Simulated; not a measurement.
# Cl2, ωPBEh: a self-consistent calculation at fixed positions

Program: an electronic-structure code (development build), plane waves with its own PAW datasets. The cell is a known structure type with other elements put in, at an estimated volume. It was generated, and needn't be a real material.

## Input

Lengths are in Å, energies in eV and positions fractional. Keys for the starting density, mixing and convergence are left out.

```yaml
crystal:
  lattice:
    - [1.691312, 2.929435, 0.0]
    - [-1.691312, 2.929435, 0.0]
    - [0.0, 0.0, 5.379416]
  atoms:
    - { symbol: Cl, position: [0.3333, 0.3334, 0.25] }
    - { symbol: Cl, position: [0.6666, 0.6667, 0.75] }
kpoints:
  mp_grid: { grid: [4, 4, 2], shift: [0, 0, 0] }
magnetization:
  spin_polarized: false
scf:
  occupations: { method: fermi_dirac }
hamiltonian:
  pseudopotentials: { kind: paw }
  xc: wpbeh
basis:
  ecutwfc: 420
```

## Result

The hybrid ran on the mesh above. Its free energy and density were then corrected to a 6×6×4 mesh, by adding the change that a PBE run showed between the two meshes.

- Free energy: -2158.5993 eV per cell, -1079.2996 eV per atom (its zero depends on the PAW datasets)
- Valence electrons: 14
- k-points at the start of the run: 14
- Spin: not polarised

Electrons near each atom are the smooth valence density's integral over a sphere (radii in Å: Cl 1.28). The spheres may overlap, only waves up to 11 Å⁻¹ are summed, and the values aren't ionic charges.

| Atom | Electrons |
|---|---|
| Cl 1 | 5.80 |
| Cl 2 | 5.80 |

Long-wave Fourier components of the smooth valence density, as its integral over the cell times exp(-iG·r), in electrons:

| h k l | d, Å | Re | Im |
|---|---|---|---|
| 0 1 0 | 2.929 | -3.25 | 0.00 |
| 1 0 0 | 2.929 | -3.25 | 0.00 |
| 1 1 0 | 2.929 | -3.25 | 0.00 |
| 0 0 2 | 2.690 | -5.63 | 0.00 |
| 0 1 1 | 2.573 | -4.49 | 0.00 |
| 0 1 -1 | 2.573 | 4.49 | 0.00 |
| 1 0 1 | 2.573 | -4.49 | 0.00 |
| 1 0 -1 | 2.573 | 4.49 | 0.00 |
| 1 1 1 | 2.573 | 4.49 | 0.00 |
| 1 1 -1 | 2.573 | -4.49 | 0.00 |
| 0 1 2 | 1.981 | 1.31 | 0.00 |
| 0 1 -2 | 1.981 | 1.31 | 0.00 |
| 1 0 2 | 1.981 | 1.31 | 0.00 |
| 1 0 -2 | 1.981 | 1.31 | 0.00 |

This state isn't known to be the ground state.
